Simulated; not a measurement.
# ScCu, r2SCAN0: a self-consistent calculation at fixed positions

Program: an electronic-structure code (development build), plane waves with its own PAW datasets. The cell matches entry 1523972 of the Crystallography Open Database, at 1.002 times its volume per atom.

## Input

Lengths are in Å, energies in eV and positions fractional. Keys for the starting density, mixing and convergence are left out.

```yaml
crystal:
  lattice:
    - [3.258603, 0.0, 0.0]
    - [0.0, 3.258603, 0.0]
    - [0.0, 0.0, 3.258603]
  atoms:
    - { symbol: Sc, position: [0.5, 0.5, 0.5] }
    - { symbol: Cu, position: [0.0, 0.0, 0.0] }
kpoints:
  mp_grid: { grid: [4, 4, 4], shift: [0, 0, 0] }
magnetization:
  spin_polarized: false
scf:
  occupations: { method: fermi_dirac }
hamiltonian:
  pseudopotentials: { kind: paw }
  xc: r2scan0
basis:
  ecutwfc: 500
```

## Result

The hybrid ran on the mesh above. Its free energy and density were then corrected to a 6×6×6 mesh, by adding the change that an r2SCAN run showed between the two meshes.

- Free energy: -8769.2913 eV per cell, -4384.6457 eV per atom (its zero depends on the PAW datasets)
- Valence electrons: 30
- k-points at the start of the run: 10
- Spin: not polarised

Electrons near each atom are the smooth valence density's integral over a sphere (radii in Å: Sc 1.40, Cu 1.40). The spheres may overlap, only waves up to 11 Å⁻¹ are summed, and the values aren't ionic charges.

| Atom | Electrons |
|---|---|
| Sc 1 | 9.47 |
| Cu 2 | 18.59 |

Long-wave Fourier components of the smooth valence density, as its integral over the cell times exp(-iG·r), in electrons:

| h k l | d, Å | Re | Im |
|---|---|---|---|
| 0 0 1 | 3.259 | 8.54 | 0.00 |
| 0 1 0 | 3.259 | 8.54 | 0.00 |
| 1 0 0 | 3.259 | 8.54 | 0.00 |
| 0 1 1 | 2.304 | 17.4 | 0.00 |
| 0 1 -1 | 2.304 | 17.4 | 0.00 |
| 1 0 1 | 2.304 | 17.4 | 0.00 |
| 1 0 -1 | 2.304 | 17.4 | 0.00 |
| 1 1 0 | 2.304 | 17.4 | 0.00 |
| 1 -1 0 | 2.304 | 17.4 | 0.00 |
| 1 1 1 | 1.881 | 7.01 | 0.00 |
| 1 1 -1 | 1.881 | 7.01 | 0.00 |
| 1 -1 1 | 1.881 | 7.01 | 0.00 |
| 1 -1 -1 | 1.881 | 7.01 | 0.00 |
| 0 0 2 | 1.629 | 12.3 | 0.00 |

This state isn't known to be the ground state.
